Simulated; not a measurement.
# Sm3In3Mg3, r2SCAN: a self-consistent calculation at fixed positions

Program: an electronic-structure code (development build), plane waves with its own PAW datasets. The cell is strained, with displaced atoms. It was generated, and needn't be a real material.

## Input

Lengths are in Å, energies in eV and positions fractional. Keys for the starting density, mixing and convergence are left out.

```yaml
crystal:
  lattice:
    - [3.624971, 6.366177, -0.103285]
    - [-3.633052, 6.370842, -0.068117]
    - [-0.021726, -0.061133, 4.536875]
  atoms:
    - { symbol: Sm, position: [0.564136, 0.438477, 0.026498] }
    - { symbol: Sm, position: [0.461852, 0.985146, 0.994262] }
    - { symbol: Sm, position: [0.987585, 0.520263, 0.017648] }
    - { symbol: In, position: [0.000956, 0.022054, 0.982628] }
    - { symbol: Mg, position: [0.255364, 0.753501, 0.459882] }
    - { symbol: Mg, position: [0.742937, 0.00326, 0.47384] }
    - { symbol: Mg, position: [0.998351, 0.273991, 0.462243] }
    - { symbol: In, position: [0.355222, 0.310669, 0.50439] }
    - { symbol: In, position: [0.677439, 0.653583, 0.553157] }
kpoints:
  mp_grid: { grid: [3, 3, 4], shift: [0.5, 0.5, 0.0] }
magnetization:
  spin_polarized: false
scf:
  occupations: { method: fermi_dirac }
  lower_state_search: standard
hamiltonian:
  pseudopotentials: { kind: paw }
  xc: r2scan
basis:
  ecutwfc: 500
```

## Result

- Free energy: -47375.5671 eV per cell, -5263.9519 eV per atom (its zero depends on the PAW datasets)
- Energy extrapolated to zero smearing: -47375.2664 eV per cell
- Valence electrons: 117
- k-points at the start of the run: 19
- Spin: not polarised

Electrons near each atom are the smooth valence density's integral over a sphere (radii in Å: Sm 1.40, In 1.40, Mg 1.40). The spheres may overlap, only waves up to 11 Å⁻¹ are summed, and the values aren't ionic charges.

| Atom | Electrons |
|---|---|
| Sm 1 | 13.77 |
| Sm 2 | 13.78 |
| Sm 3 | 13.82 |
| In 4 | 11.63 |
| Mg 5 | 9.00 |
| Mg 6 | 9.09 |
| Mg 7 | 9.24 |
| In 8 | 11.81 |
| In 9 | 11.91 |

Long-wave Fourier components of the smooth valence density, as its integral over the cell times exp(-iG·r), in electrons:

| h k l | d, Å | Re | Im |
|---|---|---|---|
| 1 1 0 | 6.367 | -5.36 | -6.18 |
| 0 1 0 | 6.309 | -4.13 | -5.01 |
| 1 0 0 | 6.301 | -4.46 | 4.42 |
| 0 0 1 | 4.535 | 1.15 | -3.56 |
| 1 1 -1 | 3.742 | -0.55 | -1.31 |
| 1 0 -1 | 3.720 | 4.31 | 3.67 |
| 0 1 -1 | 3.691 | 3.52 | -2.62 |
| 0 1 1 | 3.674 | -1.53 | -0.09 |
| 1 2 0 | 3.666 | 10.7 | 7.66 |
| 2 1 0 | 3.662 | 6.21 | -9.48 |
| 1 1 1 | 3.648 | 3.37 | -7.55 |
| 1 0 1 | 3.644 | -0.25 | -0.56 |
| 1 -1 0 | 3.629 | 3.74 | 2.00 |
| 2 2 0 | 3.183 | 17.9 | 2.90 |

This state isn't known to be the ground state.
